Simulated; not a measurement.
# Ca3Sr6, PBE: a self-consistent calculation at fixed positions

Program: an electronic-structure code (development build), plane waves with its own PAW datasets. The cell is a known structure type with other elements put in, at an estimated volume. It was generated, and needn't be a real material.

## Input

Lengths are in Å, energies in eV and positions fractional. Keys for the starting density, mixing and convergence are left out.

```yaml
crystal:
  lattice:
    - [5.931762, 0.0, 0.0]
    - [-2.965881, 5.137062, 0.0]
    - [0.0, 0.0, 8.262714]
  atoms:
    - { symbol: Ca, position: [0.5, 0.5, 0.1667] }
    - { symbol: Ca, position: [0.0, 0.5, 0.83337] }
    - { symbol: Ca, position: [0.5, 0.0, 0.50003] }
    - { symbol: Sr, position: [0.8382, 0.1618, 0.1667] }
    - { symbol: Sr, position: [0.6764, 0.8382, 0.83337] }
    - { symbol: Sr, position: [0.8382, 0.6764, 0.50003] }
    - { symbol: Sr, position: [0.1618, 0.8382, 0.1667] }
    - { symbol: Sr, position: [0.3236, 0.1618, 0.83337] }
    - { symbol: Sr, position: [0.1618, 0.3236, 0.50003] }
kpoints:
  mp_grid: { grid: [4, 4, 2], shift: [0.0, 0.0, 0.0] }
magnetization:
  spin_polarized: false
scf:
  occupations: { method: fermi_dirac }
  lower_state_search: "off"
hamiltonian:
  pseudopotentials: { kind: paw }
  xc: pbe
basis:
  ecutwfc: 420
```

## Result

- Free energy: -26707.5288 eV per cell, -2967.5032 eV per atom (its zero depends on the PAW datasets)
- Energy extrapolated to zero smearing: -26707.3726 eV per cell
- Valence electrons: 90
- k-points at the start of the run: 8
- Spin: not polarised

Electrons near each atom are the smooth valence density's integral over a sphere (radii in Å: Ca 1.40, Sr 1.40). The spheres may overlap, only waves up to 11 Å⁻¹ are summed, and the values aren't ionic charges.

| Atom | Electrons |
|---|---|
| Ca 1 | 8.64 |
| Ca 2 | 8.64 |
| Ca 3 | 8.64 |
| Sr 4 | 8.27 |
| Sr 5 | 8.27 |
| Sr 6 | 8.27 |
| Sr 7 | 8.27 |
| Sr 8 | 8.27 |
| Sr 9 | 8.27 |

Long-wave Fourier components of the smooth valence density, as its integral over the cell times exp(-iG·r), in electrons:

| h k l | d, Å | Re | Im |
|---|---|---|---|
| 0 1 0 | 5.137 | 1.02 | 0.00 |
| 1 0 0 | 5.137 | 1.02 | 0.00 |
| 1 -1 0 | 5.137 | 1.02 | 0.00 |
| 0 1 1 | 4.363 | -1.71 | 0.00 |
| 0 1 -1 | 4.363 | -1.71 | 0.00 |
| 1 0 1 | 4.363 | 0.86 | 1.48 |
| 1 0 -1 | 4.363 | 0.86 | -1.48 |
| 1 -1 1 | 4.363 | 0.86 | -1.48 |
| 1 -1 -1 | 4.363 | 0.86 | 1.48 |
| 0 1 2 | 3.219 | 2.15 | 0.00 |
| 0 1 -2 | 3.219 | 2.15 | 0.00 |
| 1 0 2 | 3.219 | -1.07 | 1.86 |
| 1 0 -2 | 3.219 | -1.07 | -1.86 |
| 1 -1 2 | 3.219 | -1.08 | -1.86 |

This state isn't known to be the ground state.
